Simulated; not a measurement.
# Mo4Se8H, PBE: a self-consistent calculation at fixed positions

Program: an electronic-structure code (development build), plane waves with its own PAW datasets. The cell is a known structure type with other elements put in, at an estimated volume. It was generated, and needn't be a real material.

## Input

Lengths are in Å, energies in eV and positions fractional. Keys for the starting density, mixing and convergence are left out.

```yaml
crystal:
  lattice:
    - [0.0, 7.07702679, 0.0]
    - [3.56888067, -3.5385134, 5.02595551]
    - [3.56888067, 3.5385134, -5.02595551]
  atoms:
    - { symbol: Mo, position: [0.699, 0.893, 0.107], spin: 2.0 }
    - { symbol: Mo, position: [0.087, 0.893, 0.107], spin: 2.0 }
    - { symbol: Mo, position: [0.098, 0.888, 0.692], spin: 2.0 }
    - { symbol: Mo, position: [0.098, 0.308, 0.112], spin: 2.0 }
    - { symbol: Se, position: [0.4036, 0.14, 0.86] }
    - { symbol: Se, position: [0.8764, 0.14, 0.86] }
    - { symbol: Se, position: [0.863, 0.144, 0.418] }
    - { symbol: Se, position: [0.863, 0.582, 0.856] }
    - { symbol: Se, position: [0.9174, 0.637, 0.363] }
    - { symbol: Se, position: [0.3566, 0.637, 0.363] }
    - { symbol: Se, position: [0.369, 0.646, 0.908] }
    - { symbol: Se, position: [0.369, 0.092, 0.354] }
    - { symbol: H, position: [0.5, 0.5, 0.5] }
kpoints:
  mp_grid: { grid: [3, 3, 3], shift: [0.0, 0.5, 0.5] }
magnetization:
  spin_polarized: true
scf:
  occupations: { method: gaussian, width: 0.2292 }
hamiltonian:
  pseudopotentials: { kind: paw }
  xc: pbe
total_charge: 1
basis:
  ecutwfc: 420
```

## Result

- Free energy: -63608.5623 eV per cell, -4892.9663 eV per atom (its zero depends on the PAW datasets)
- Energy extrapolated to zero smearing: -63608.4468 eV per cell
- Valence electrons: 184
- k-points at the start of the run: 8
- Spin: collinear, with every site's spin moment under 0.01 μB

Electrons near each atom are the smooth valence density's integral over a sphere (radii in Å: Mo 1.40, Se 1.40, H 0.66). The spheres may overlap, only waves up to 11 Å⁻¹ are summed, and the values aren't ionic charges.

| Atom | Electrons |
|---|---|
| Mo 1 | 12.80 |
| Mo 2 | 12.80 |
| Mo 3 | 12.85 |
| Mo 4 | 12.85 |
| Se 5 | 15.22 |
| Se 6 | 15.22 |
| Se 7 | 15.28 |
| Se 8 | 15.28 |
| Se 9 | 15.00 |
| Se 10 | 15.00 |
| Se 11 | 14.91 |
| Se 12 | 14.91 |
| H 13 | 0.44 |

Long-wave Fourier components of the smooth valence density, as its integral over the cell times exp(-iG·r), in electrons:

| h k l | d, Å | Re | Im |
|---|---|---|---|
| 0 0 1 | 5.820 | 21.5 | -10.2 |
| 0 1 0 | 5.820 | 21.5 | 10.2 |
| 1 0 0 | 5.787 | 25.7 | -9.98 |
| 1 -1 1 | 5.787 | 25.7 | 9.98 |
| 0 1 -1 | 5.026 | -2.15 | 1.14 |
| 1 0 1 | 5.026 | -3.38 | 0.00 |
| 1 -1 0 | 5.026 | -3.38 | 0.00 |
| 0 1 1 | 3.569 | 5.99 | 0.00 |
| 1 -2 1 | 3.554 | 5.58 | 0.27 |
| 1 -1 2 | 3.554 | 5.58 | 0.27 |
| 1 0 -1 | 3.554 | 5.58 | -0.27 |
| 1 1 0 | 3.554 | 5.58 | -0.27 |
| 2 -1 1 | 3.538 | 7.04 | 0.00 |
| 1 0 2 | 3.038 | -5.15 | -9.23 |

This state isn't known to be the ground state.
